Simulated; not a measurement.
# CdMgC2O6, PBE: a self-consistent calculation at fixed positions

Program: an electronic-structure code (development build), plane waves with its own PAW datasets. The cell is strained, with displaced atoms. It was generated, and needn't be a real material.

## Input

Lengths are in Å, energies in eV and positions fractional. Keys for the starting density, mixing and convergence are left out.

```yaml
crystal:
  lattice:
    - [2.455664, 4.090291, 0.033382]
    - [-2.402346, 4.059508, 0.03464]
    - [-0.019146, -2.673737, 5.211557]
  atoms:
    - { symbol: Cd, position: [0.001296, 0.027066, 0.009027] }
    - { symbol: Mg, position: [0.500832, 0.51234, 0.495884] }
    - { symbol: C, position: [0.236586, 0.263973, 0.756411] }
    - { symbol: C, position: [0.760302, 0.742126, 0.277087] }
    - { symbol: O, position: [0.752002, 0.76061, 0.839042] }
    - { symbol: O, position: [0.313394, 0.758854, 0.839794] }
    - { symbol: O, position: [0.762828, 0.300925, 0.836014] }
    - { symbol: O, position: [0.240236, 0.241679, 0.17396] }
    - { symbol: O, position: [0.700725, 0.236533, 0.168525] }
    - { symbol: O, position: [0.232726, 0.701376, 0.165723] }
kpoints:
  mp_grid: { grid: [5, 5, 4], shift: [0.0, 0.0, 0.0] }
magnetization:
  spin_polarized: false
scf:
  occupations: { method: fermi_dirac }
  lower_state_search: "off"
hamiltonian:
  pseudopotentials: { kind: paw }
  xc: pbe
basis:
  ecutwfc: 420
```

## Result

- Free energy: -14047.2281 eV per cell, -1404.7228 eV per atom (its zero depends on the PAW datasets)
- Energy extrapolated to zero smearing: -14047.1471 eV per cell
- Valence electrons: 74
- k-points at the start of the run: 51
- Spin: not polarised

Electrons near each atom are the smooth valence density's integral over a sphere (radii in Å: Cd 1.40, Mg 1.40, C 1.06, O 0.95). The spheres may overlap, only waves up to 11 Å⁻¹ are summed, and the values aren't ionic charges.

| Atom | Electrons |
|---|---|
| Cd 1 | 22.77 |
| Mg 2 | 9.20 |
| C 3 | 2.80 |
| C 4 | 2.82 |
| O 5 | 5.54 |
| O 6 | 5.61 |
| O 7 | 5.80 |
| O 8 | 5.78 |
| O 9 | 5.72 |
| O 10 | 5.65 |

Long-wave Fourier components of the smooth valence density, as its integral over the cell times exp(-iG·r), in electrons:

| h k l | d, Å | Re | Im |
|---|---|---|---|
| 0 0 1 | 5.234 | 24.6 | -1.56 |
| 1 0 0 | 4.062 | 5.83 | 0.11 |
| 0 1 0 | 4.020 | 5.20 | -1.96 |
| 1 1 -1 | 3.928 | 6.04 | -1.21 |
| 1 0 -1 | 3.689 | 25.4 | 0.80 |
| 0 1 -1 | 3.655 | 25.2 | -2.25 |
| 1 1 0 | 3.641 | 25.3 | -3.55 |
| 1 0 1 | 2.878 | 14.5 | -1.36 |
| 0 1 1 | 2.864 | 14.5 | -3.37 |
| 1 1 -2 | 2.804 | 14.4 | -0.81 |
| 0 0 2 | 2.617 | 3.41 | 0.21 |
| 1 1 1 | 2.507 | 13.0 | -2.54 |
| 1 0 -2 | 2.505 | 12.8 | 2.42 |
| 0 1 -2 | 2.493 | 13.0 | 1.24 |

This state isn't known to be the ground state.
